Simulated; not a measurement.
# In2Co3S2, HSE06: a self-consistent calculation at fixed positions

Program: an electronic-structure code (development build), plane waves with its own PAW datasets. The cell is strained, with displaced atoms. It was generated, and needn't be a real material.

## Input

Lengths are in Å, energies in eV and positions fractional. Keys for the starting density, mixing and convergence are left out.

```yaml
crystal:
  lattice:
    - [-0.007336, -2.994764, 4.247359]
    - [2.543854, -1.587584, -4.248712]
    - [2.808948, 1.55337, 4.215657]
  atoms:
    - { symbol: In, position: [0.014472, 0.999673, 0.960457] }
    - { symbol: Co, position: [0.984603, 0.51789, 0.538414] }
    - { symbol: Co, position: [0.494256, 0.00379, 0.472916] }
    - { symbol: Co, position: [0.048778, 0.043431, 0.510189] }
    - { symbol: S, position: [0.694503, 0.23524, 0.853995] }
    - { symbol: S, position: [0.253323, 0.756363, 0.228276] }
    - { symbol: In, position: [0.460003, 0.506124, 0.47131] }
kpoints:
  mp_grid: { grid: [3, 3, 2], shift: [0, 0, 0] }
magnetization:
  spin_polarized: false
scf:
  occupations: { method: fermi_dirac }
hamiltonian:
  pseudopotentials: { kind: paw }
  xc: hse06
basis:
  ecutwfc: 420
```

## Result

The hybrid ran on the mesh above. Its free energy and density were then corrected to a 4×4×4 mesh, by adding the change that a PBE run showed between the two meshes.

- Free energy: -28379.0832 eV per cell, -4054.1547 eV per atom (its zero depends on the PAW datasets)
- Valence electrons: 89
- k-points at the start of the run: 10
- Spin: not polarised

Electrons near each atom are the smooth valence density's integral over a sphere (radii in Å: In 1.40, Co 1.39, S 1.32). The spheres may overlap, only waves up to 11 Å⁻¹ are summed, and the values aren't ionic charges.

| Atom | Electrons |
|---|---|
| In 1 | 11.56 |
| Co 2 | 17.45 |
| Co 3 | 17.84 |
| Co 4 | 17.97 |
| S 5 | 5.63 |
| S 6 | 6.74 |
| In 7 | 11.70 |

Long-wave Fourier components of the smooth valence density, as its integral over the cell times exp(-iG·r), in electrons:

| h k l | d, Å | Re | Im |
|---|---|---|---|
| 0 0 1 | 4.404 | -40.5 | 1.82 |
| 0 1 0 | 4.289 | 14.7 | -2.24 |
| 1 0 0 | 4.286 | 12.7 | -7.08 |
| 1 -1 1 | 4.238 | 13.0 | 1.70 |
| 1 -1 0 | 3.732 | -3.13 | -3.47 |
| 1 0 1 | 3.723 | -3.07 | 15.8 |
| 0 1 -1 | 3.723 | -2.21 | 1.57 |
| 0 1 1 | 2.675 | 5.17 | -0.25 |
| 1 0 -1 | 2.674 | 5.27 | -2.86 |
| 1 -1 2 | 2.647 | 3.81 | 2.15 |
| 1 1 0 | 2.619 | 3.15 | -4.86 |
| 1 -2 1 | 2.600 | 4.00 | 3.60 |
| 2 -1 1 | 2.598 | 5.01 | 7.20 |
| 1 -1 -1 | 2.288 | 7.89 | 0.05 |

This state isn't known to be the ground state.
